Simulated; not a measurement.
# Sn2P2S6H2, a composed functional: a self-consistent calculation at fixed positions

Program: an electronic-structure code (development build), plane waves with its own PAW datasets. The cell is a known structure type with other elements put in, then strained and with its atoms displaced. It was generated, and needn't be a real material.

## Input

Lengths are in Å, energies in eV and positions fractional. Keys for the starting density, mixing and convergence are left out.

```yaml
crystal:
  lattice:
    - [5.387975, 0.122833, 4.461202]
    - [4.257444, -6.992876, -0.3923]
    - [2.822794, -0.297117, -4.514596]
  atoms:
    - { symbol: Sn, position: [0.728789, 0.276416, 0.822334] }
    - { symbol: Sn, position: [0.01508, 0.734165, 0.611055] }
    - { symbol: P, position: [0.360049, 0.280861, 0.257067] }
    - { symbol: P, position: [0.632679, 0.735457, 0.045665] }
    - { symbol: S, position: [0.581041, 0.163419, 0.174596] }
    - { symbol: S, position: [0.759458, 0.853228, 0.808696] }
    - { symbol: S, position: [0.139195, 0.428218, 0.954017] }
    - { symbol: S, position: [0.569386, 0.55694, 0.884384] }
    - { symbol: S, position: [0.408682, 0.385332, 0.501651] }
    - { symbol: S, position: [0.754335, 0.634199, 0.354091] }
    - { symbol: H, position: [0.247939, 0.127756, 0.419451] }
    - { symbol: H, position: [0.398994, 0.877456, 0.000921] }
kpoints:
  mp_grid: { grid: [3, 3, 4], shift: [0.5, 0.5, 0.0] }
magnetization:
  spin_polarized: false
scf:
  occupations: { method: fermi_dirac }
  lower_state_search: "off"
hamiltonian:
  pseudopotentials: { kind: paw }
  xc:
    exchange: { pbe: { weight: 1.0, kappa: 1.229, mu: 0.2696 } }
    correlation: lyp
basis:
  ecutwfc: 420
```

## Result

- Free energy: -19192.4156 eV per cell, -1599.3680 eV per atom (its zero depends on the PAW datasets)
- Energy extrapolated to zero smearing: -19192.4154 eV per cell
- Valence electrons: 76
- k-points at the start of the run: 19
- Spin: not polarised

Electrons near each atom are the smooth valence density's integral over a sphere (radii in Å: Sn 1.40, P 1.39, S 1.32, H 0.66). The spheres may overlap, only waves up to 11 Å⁻¹ are summed, and the values aren't ionic charges.

| Atom | Electrons |
|---|---|
| Sn 1 | 12.52 |
| Sn 2 | 12.41 |
| P 3 | 6.90 |
| P 4 | 7.07 |
| S 5 | 6.13 |
| S 6 | 5.96 |
| S 7 | 6.10 |
| S 8 | 5.66 |
| S 9 | 5.91 |
| S 10 | 6.36 |
| H 11 | 0.62 |
| H 12 | 0.69 |

Long-wave Fourier components of the smooth valence density, as its integral over the cell times exp(-iG·r), in electrons:

| h k l | d, Å | Re | Im |
|---|---|---|---|
| 0 1 0 | 6.872 | -14.0 | -0.18 |
| 1 0 0 | 6.239 | -4.96 | 17.1 |
| 1 1 0 | 6.141 | -1.33 | 18.2 |
| 0 1 1 | 5.096 | -4.48 | -12.1 |
| 0 0 1 | 4.739 | 3.55 | 12.9 |
| 1 0 -1 | 4.477 | 0.28 | -1.24 |
| 1 1 1 | 3.947 | -2.99 | 1.79 |
| 1 -1 -1 | 3.946 | -6.78 | 20.5 |
| 1 -1 0 | 3.857 | 2.10 | -11.9 |
| 1 2 0 | 3.788 | -0.75 | -10.5 |
| 0 2 1 | 3.655 | -5.18 | -4.75 |
| 1 1 -1 | 3.583 | 5.51 | -20.3 |
| 1 2 1 | 3.532 | 17.0 | -16.9 |
| 2 1 0 | 3.466 | 0.92 | 14.5 |

This state isn't known to be the ground state.
